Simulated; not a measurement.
# RhSm, r2SCAN: a self-consistent calculation at fixed positions

Program: an electronic-structure code (development build), plane waves with its own PAW datasets. The cell matches entry 1522389 of the Crystallography Open Database, at 1.002 times its volume per atom.

## Input

Lengths are in Å, energies in eV and positions fractional. Keys for the starting density, mixing and convergence are left out.

```yaml
crystal:
  lattice:
    - [3.46791, 0.0, 0.0]
    - [0.0, 3.46791, 0.0]
    - [0.0, 0.0, 3.46791]
  atoms:
    - { symbol: Rh, position: [0.0, 0.0, 0.0] }
    - { symbol: Sm, position: [0.5, 0.5, 0.5] }
kpoints:
  mp_grid: { grid: [5, 5, 5], shift: [0.5, 0.5, 0.5] }
magnetization:
  spin_polarized: false
scf:
  occupations: { method: cold, width: 0.2154 }
hamiltonian:
  pseudopotentials: { kind: paw }
  xc: r2scan
basis:
  ecutwfc: 500
```

## Result

- Free energy: -14669.5365 eV per cell, -7334.7683 eV per atom (its zero depends on the PAW datasets)
- Energy extrapolated to zero smearing: -14669.5604 eV per cell
- Valence electrons: 33
- k-points at the start of the run: 63 (the crystal's symmetry wasn't imposed)
- Spin: not polarised

Electrons near each atom are the smooth valence density's integral over a sphere (radii in Å: Rh 1.40, Sm 1.40). The spheres may overlap, only waves up to 11 Å⁻¹ are summed, and the values aren't ionic charges.

| Atom | Electrons |
|---|---|
| Rh 1 | 16.26 |
| Sm 2 | 13.83 |

Long-wave Fourier components of the smooth valence density, as its integral over the cell times exp(-iG·r), in electrons:

| h k l | d, Å | Re | Im |
|---|---|---|---|
| 0 0 1 | 3.468 | 2.16 | 0.00 |
| 0 1 0 | 3.468 | 2.16 | 0.00 |
| 1 0 0 | 3.468 | 2.16 | 0.00 |
| 0 1 1 | 2.452 | 15.7 | 0.00 |
| 0 1 -1 | 2.452 | 15.7 | 0.00 |
| 1 0 1 | 2.452 | 15.7 | 0.00 |
| 1 0 -1 | 2.452 | 15.7 | 0.00 |
| 1 1 0 | 2.452 | 15.7 | 0.00 |
| 1 -1 0 | 2.452 | 15.7 | 0.00 |
| 1 1 1 | 2.002 | 1.51 | 0.00 |
| 1 1 -1 | 2.002 | 1.51 | 0.00 |
| 1 -1 1 | 2.002 | 1.51 | 0.00 |
| 1 -1 -1 | 2.002 | 1.48 | 0.00 |
| 0 0 2 | 1.734 | 8.95 | 0.00 |

This state isn't known to be the ground state.
